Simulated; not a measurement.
# Ge2Rh2Tb, PBE with spin-orbit coupling: a self-consistent calculation at fixed positions

Program: an electronic-structure code (development build), plane waves with its own PAW datasets. The cell is strained, with displaced atoms. It was generated, and needn't be a real material.

## Input

Lengths are in Å, energies in eV and positions fractional. Keys for the starting density, mixing and convergence are left out.

```yaml
crystal:
  lattice:
    - [0.043207, 4.130897, 0.02803]
    - [4.360716, 0.043207, 0.053483]
    - [2.135205, 2.052065, -4.940176]
  atoms:
    - { symbol: Ge, position: [0.401829, 0.394893, 0.183266] }
    - { symbol: Ge, position: [0.605565, 0.644147, 0.787442] }
    - { symbol: Rh, position: [0.774495, 0.224763, 0.517833], spin: 1, spin_axis: [0.01046, 0.99992, 0.00678] }
    - { symbol: Rh, position: [0.224946, 0.758231, 0.497705], spin: 1, spin_axis: [0.01046, 0.99992, 0.00678] }
    - { symbol: Tb, position: [0.014153, 0.053674, 0.970641], spin: 6, spin_axis: [0.01046, 0.99992, 0.00678] }
kpoints:
  mp_grid: { grid: [5, 5, 4], shift: [0.5, 0.5, 0.0] }
magnetization:
  noncollinear: true
  spin_orbit: true
scf:
  occupations: { method: fermi_dirac, width: 0.0258 }
hamiltonian:
  pseudopotentials: { kind: paw_fr }
  xc: pbe
basis:
  ecutwfc: 420
```

## Result

- Free energy: -31356.2410 eV per cell, -6271.2482 eV per atom (its zero depends on the PAW datasets)
- Energy extrapolated to zero smearing: -31356.2332 eV per cell
- Valence electrons: 81
- k-points at the start of the run: 100
- Spin: spinor wavefunctions
- Total spin moment of the cell: about (3.4, 0.3, 4.8) μB

Electrons near each atom are the smooth valence density's integral over a sphere (radii in Å: Ge 1.40, Rh 1.40, Tb 1.40). The spheres may overlap, only waves up to 11 Å⁻¹ are summed, and the values aren't ionic charges. The spin moments are the program's own, under a smooth weight round each atom that overlaps its neighbours', so an atom can show some of a neighbour's spin and they needn't add up to the total.

| Atom | Electrons | Spin moment (x, y, z), μB |
|---|---|---|
| Ge 1 | 13.56 | 0.00, 0.00, -0.01 |
| Ge 2 | 13.78 | 0.00, 0.00, 0.00 |
| Rh 3 | 16.27 | 0.01, 0.00, 0.01 |
| Rh 4 | 16.25 | 0.01, 0.00, 0.02 |
| Tb 5 | 16.76 | 3.20, 0.26, 4.54 |

Long-wave Fourier components of the smooth valence density, as the integral over the cell of the density times exp(-iG·r), in electrons:

| h k l | d, Å | Re | Im |
|---|---|---|---|
| 0 0 1 | 4.979 | -5.69 | 4.93 |
| 0 1 0 | 4.031 | 0.18 | -2.56 |
| 0 1 1 | 3.956 | -7.31 | -1.51 |
| 1 0 0 | 3.833 | -0.09 | -0.80 |
| 1 0 1 | 3.797 | -9.99 | 0.32 |
| 1 1 1 | 3.029 | 8.89 | -3.96 |
| 1 -1 0 | 2.968 | 9.50 | 5.78 |
| 0 1 -1 | 2.674 | 13.5 | -7.25 |
| 1 1 0 | 2.620 | 30.7 | -3.57 |
| 0 1 2 | 2.609 | 12.1 | 0.48 |
| 1 0 -1 | 2.604 | 13.4 | -3.48 |
| 1 0 2 | 2.571 | 19.4 | 3.04 |
| 1 -1 1 | 2.558 | 29.6 | 3.05 |
| 1 1 2 | 2.557 | 36.6 | -1.02 |

This state isn't known to be the ground state. An open f shell has many self-consistent states, and a run often ends in a higher one.
